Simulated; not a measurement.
# Mo2Al2B2, r2SCAN with spin-orbit coupling: a self-consistent calculation at fixed positions

Program: an electronic-structure code (development build), plane waves with its own PAW datasets. The cell is strained, with displaced atoms. It was generated, and needn't be a real material.

## Input

Lengths are in Å, energies in eV and positions fractional. Keys for the starting density, mixing and convergence are left out.

```yaml
crystal:
  lattice:
    - [3.248993, -0.028107, -0.010837]
    - [1.685685, -7.118954, -0.034308]
    - [0.010466, -0.012816, -3.281703]
  atoms:
    - { symbol: Mo, position: [0.095458, 0.817666, 0.802365] }
    - { symbol: Mo, position: [0.929363, 0.182688, 0.258796] }
    - { symbol: Al, position: [0.265706, 0.388814, 0.745724] }
    - { symbol: Al, position: [0.695202, 0.615295, 0.217867] }
    - { symbol: B, position: [0.47048, 0.051878, 0.747679] }
    - { symbol: B, position: [0.488338, 0.955337, 0.254913] }
kpoints:
  mp_grid: { grid: [6, 3, 6], shift: [0.0, 0.5, 0.0] }
magnetization:
  noncollinear: true
  spin_orbit: true
scf:
  occupations: { method: fermi_dirac, width: 0.0419 }
hamiltonian:
  pseudopotentials: { kind: paw_fr }
  xc: r2scan
basis:
  ecutwfc: 500
```

## Result

- Free energy: -11319.1474 eV per cell, -1886.5246 eV per atom (its zero depends on the PAW datasets)
- Energy extrapolated to zero smearing: -11319.1441 eV per cell
- Valence electrons: 40
- k-points at the start of the run: 56
- Spin: spinor wavefunctions, with every site's spin moment under 0.01 μB

Electrons near each atom are the smooth valence density's integral over a sphere (radii in Å: Mo 1.40, Al 1.40, B 1.15). The spheres may overlap, only waves up to 11 Å⁻¹ are summed, and the values aren't ionic charges.

| Atom | Electrons |
|---|---|
| Mo 1 | 12.82 |
| Mo 2 | 12.85 |
| Al 3 | 2.32 |
| Al 4 | 2.37 |
| B 5 | 3.17 |
| B 6 | 3.22 |

Long-wave Fourier components of the smooth valence density, as the integral over the cell of the density times exp(-iG·r), in electrons:

| h k l | d, Å | Re | Im |
|---|---|---|---|
| 0 1 0 | 7.104 | 11.7 | -0.07 |
| 0 2 0 | 3.552 | -8.89 | -0.11 |
| 0 0 1 | 3.282 | 2.38 | -0.44 |
| 1 1 0 | 3.179 | 9.74 | -1.49 |
| 1 0 0 | 3.155 | 10.9 | -1.57 |
| 0 1 1 | 2.988 | -11.5 | 2.59 |
| 0 1 -1 | 2.970 | 12.8 | 2.96 |
| 1 2 0 | 2.701 | -4.20 | 0.12 |
| 1 -1 0 | 2.658 | -2.98 | -0.14 |
| 0 2 1 | 2.420 | -8.78 | 1.80 |
| 0 2 -1 | 2.401 | 6.51 | 1.44 |
| 0 3 0 | 2.368 | -9.63 | -0.04 |
| 1 1 1 | 2.292 | -5.26 | 1.34 |
| 1 0 1 | 2.280 | 6.39 | -1.76 |

This state isn't known to be the ground state.
